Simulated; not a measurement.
# TmPd2Si2, PBE: a self-consistent calculation at fixed positions

Program: an electronic-structure code (development build), plane waves with its own PAW datasets. The cell is strained, with displaced atoms. It was generated, and needn't be a real material.

## Input

Lengths are in Å, energies in eV and positions fractional. Keys for the starting density, mixing and convergence are left out.

```yaml
crystal:
  lattice:
    - [-0.00615, 4.084219, -0.000566]
    - [4.0814, -0.00615, -0.006218]
    - [2.045122, 2.039717, -4.944717]
  atoms:
    - { symbol: Tm, position: [0.958744, 0.019674, 0.036567] }
    - { symbol: Pd, position: [0.796894, 0.330422, 0.460186] }
    - { symbol: Pd, position: [0.253937, 0.770644, 0.484463] }
    - { symbol: Si, position: [0.423346, 0.3816, 0.196796] }
    - { symbol: Si, position: [0.615478, 0.621293, 0.719963] }
kpoints:
  mp_grid: { grid: [5, 5, 4], shift: [0.0, 0.5, 0.5] }
magnetization:
  spin_polarized: false
scf:
  occupations: { method: fermi_dirac }
  lower_state_search: "off"
hamiltonian:
  pseudopotentials: { kind: paw }
  xc: pbe
basis:
  ecutwfc: 420
```

## Result

- Free energy: -28131.7959 eV per cell, -5626.3592 eV per atom (its zero depends on the PAW datasets)
- Energy extrapolated to zero smearing: -28131.5823 eV per cell
- Valence electrons: 67
- k-points at the start of the run: 50
- Spin: not polarised

Electrons near each atom are the smooth valence density's integral over a sphere (radii in Å: Tm 1.40, Pd 1.40, Si 1.40). The spheres may overlap, only waves up to 11 Å⁻¹ are summed, and the values aren't ionic charges.

| Atom | Electrons |
|---|---|
| Tm 1 | 20.95 |
| Pd 2 | 17.74 |
| Pd 3 | 17.69 |
| Si 4 | 3.80 |
| Si 5 | 4.02 |

Long-wave Fourier components of the smooth valence density, as its integral over the cell times exp(-iG·r), in electrons:

| h k l | d, Å | Re | Im |
|---|---|---|---|
| 0 0 1 | 4.941 | -10.4 | -9.60 |
| 0 1 1 | 3.776 | 17.0 | -7.26 |
| 1 0 1 | 3.775 | 13.9 | 0.21 |
| 1 0 0 | 3.774 | 17.7 | 4.34 |
| 0 1 0 | 3.768 | 10.1 | -0.60 |
| 1 -1 0 | 2.891 | -6.12 | 1.94 |
| 1 1 1 | 2.883 | -3.66 | 5.41 |
| 0 1 2 | 2.567 | 11.8 | -7.52 |
| 1 0 2 | 2.564 | 14.4 | -2.56 |
| 1 0 -1 | 2.564 | 9.12 | 7.88 |
| 0 1 -1 | 2.560 | 19.5 | -1.16 |
| 1 -1 -1 | 2.498 | 31.2 | 7.66 |
| 1 -1 1 | 2.493 | 32.0 | 8.46 |
| 1 1 2 | 2.493 | 32.3 | -7.03 |

This state isn't known to be the ground state.
